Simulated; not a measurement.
# Se2Au2, a composed functional: a self-consistent calculation at fixed positions

Program: an electronic-structure code (development build), plane waves with its own PAW datasets. The cell is strained, with displaced atoms. It was generated, and needn't be a real material.

## Input

Lengths are in Å, energies in eV and positions fractional. Keys for the starting density, mixing and convergence are left out.

```yaml
crystal:
  lattice:
    - [-0.023754, 3.612042, -0.012847]
    - [4.009227, -1.833112, -0.014218]
    - [1.684358, 0.009894, -5.885585]
  atoms:
    - { symbol: Se, position: [0.147548, 0.339813, 0.25297] }
    - { symbol: Se, position: [0.832963, 0.665426, 0.710859] }
    - { symbol: Au, position: [0.514769, 0.000718, 0.50011] }
    - { symbol: Au, position: [0.007682, 0.994357, 0.008255] }
kpoints:
  mp_grid: { grid: [4, 3, 2], shift: [0, 0, 0] }
magnetization:
  spin_polarized: false
scf:
  occupations: { method: gaussian, width: 0.2499 }
hamiltonian:
  pseudopotentials: { kind: paw }
  xc:
    exchange: pbe
    correlation: pbe
    exx: { coeff: 0.406, omega: 0.144 }
basis:
  ecutwfc: 420
```

## Result

The hybrid ran on the mesh above. Its free energy and density were then corrected to a 6×5×3 mesh, by adding the change that a PBE run showed between the two meshes.

- Free energy: -37251.1394 eV per cell, -9312.7848 eV per atom (its zero depends on the PAW datasets)
- Valence electrons: 70
- k-points at the start of the run: 14
- Spin: not polarised

Electrons near each atom are the smooth valence density's integral over a sphere (radii in Å: Se 1.40, Au 1.40). The spheres may overlap, only waves up to 11 Å⁻¹ are summed, and the values aren't ionic charges.

| Atom | Electrons |
|---|---|
| Se 1 | 15.29 |
| Se 2 | 15.24 |
| Au 3 | 18.10 |
| Au 4 | 17.97 |

Long-wave Fourier components of the smooth valence density, as the integral over the cell of the density times exp(-iG·r), in electrons:

| h k l | d, Å | Re | Im |
|---|---|---|---|
| 0 0 1 | 5.877 | -3.68 | -1.28 |
| 0 1 0 | 3.837 | 15.0 | 0.63 |
| 0 1 1 | 3.726 | -18.7 | -2.02 |
| 1 -1 0 | 3.287 | 9.80 | 0.81 |
| 1 0 0 | 3.249 | 12.6 | 1.33 |
| 1 -1 -1 | 3.018 | 2.76 | -0.65 |
| 1 0 1 | 3.007 | 4.10 | -5.67 |
| 0 0 2 | 2.938 | 2.82 | -5.87 |
| 0 1 -1 | 2.866 | 19.1 | -1.49 |
| 1 -1 1 | 2.739 | 38.2 | 0.84 |
| 0 1 2 | 2.731 | 35.8 | 2.25 |
| 1 0 -1 | 2.704 | 36.5 | -1.73 |
| 1 0 2 | 2.329 | -5.37 | -2.14 |
| 1 -1 -2 | 2.325 | -3.01 | 1.43 |

This state isn't known to be the ground state.
